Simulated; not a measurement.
# Gd2Ga4C4, PBE: a self-consistent calculation at fixed positions

Program: an electronic-structure code (development build), plane waves with its own PAW datasets. The cell is a known structure type with other elements put in, then strained and with its atoms displaced. It was generated, and needn't be a real material.

## Input

Lengths are in Å, energies in eV and positions fractional. Keys for the starting density, mixing and convergence are left out.

```yaml
crystal:
  lattice:
    - [6.28916, -8.0e-06, 3.3e-05]
    - [-8.0e-06, 6.289186, -0.000334]
    - [2.2e-05, -0.000221, 4.163714]
  atoms:
    - { symbol: Gd, position: [0.991671, 0.995684, 0.9933] }
    - { symbol: Gd, position: [0.495177, 0.530946, 0.981758] }
    - { symbol: Ga, position: [0.352098, 0.840349, 0.528542] }
    - { symbol: Ga, position: [0.134047, 0.363669, 0.533125] }
    - { symbol: Ga, position: [0.629261, 0.106158, 0.50556] }
    - { symbol: Ga, position: [0.872104, 0.674005, 0.484095] }
    - { symbol: C, position: [0.167836, 0.676752, 0.545067] }
    - { symbol: C, position: [0.344393, 0.175632, 0.520657] }
    - { symbol: C, position: [0.850827, 0.355258, 0.524777] }
    - { symbol: C, position: [0.654509, 0.840266, 0.530484] }
kpoints:
  mp_grid: { grid: [3, 3, 4], shift: [0.0, 0.0, 0.0] }
magnetization:
  spin_polarized: false
scf:
  occupations: { method: fermi_dirac }
  lower_state_search: "off"
hamiltonian:
  pseudopotentials: { kind: paw }
  xc: pbe
basis:
  ecutwfc: 420
```

## Result

- Free energy: -34777.4999 eV per cell, -3477.7500 eV per atom (its zero depends on the PAW datasets)
- Energy extrapolated to zero smearing: -34776.6231 eV per cell
- Valence electrons: 104
- k-points at the start of the run: 19
- Spin: not polarised

Electrons near each atom are the smooth valence density's integral over a sphere (radii in Å: Gd 1.40, Ga 1.40, C 1.06). The spheres may overlap, only waves up to 11 Å⁻¹ are summed, and the values aren't ionic charges.

| Atom | Electrons |
|---|---|
| Gd 1 | 15.81 |
| Gd 2 | 15.76 |
| Ga 3 | 13.60 |
| Ga 4 | 13.32 |
| Ga 5 | 13.30 |
| Ga 6 | 13.23 |
| C 7 | 4.31 |
| C 8 | 3.94 |
| C 9 | 3.81 |
| C 10 | 4.29 |

Long-wave Fourier components of the smooth valence density, as its integral over the cell times exp(-iG·r), in electrons:

| h k l | d, Å | Re | Im |
|---|---|---|---|
| 0 1 0 | 6.289 | 2.46 | 7.75 |
| 1 0 0 | 6.289 | 0.73 | -1.08 |
| 1 -1 0 | 4.447 | 6.61 | 6.03 |
| 1 1 0 | 4.447 | 4.90 | 2.26 |
| 0 0 1 | 4.164 | -27.8 | 7.88 |
| 0 1 -1 | 3.472 | -2.00 | -0.29 |
| 1 0 1 | 3.472 | 3.16 | -0.17 |
| 1 0 -1 | 3.472 | -3.99 | 2.50 |
| 0 1 1 | 3.472 | -1.32 | -1.65 |
| 0 2 0 | 3.145 | 7.62 | -1.84 |
| 2 0 0 | 3.145 | 13.1 | 1.74 |
| 1 -1 1 | 3.040 | 34.3 | -0.63 |
| 1 1 -1 | 3.039 | 37.9 | -4.85 |
| 1 1 1 | 3.039 | 40.7 | -3.03 |

This state isn't known to be the ground state.
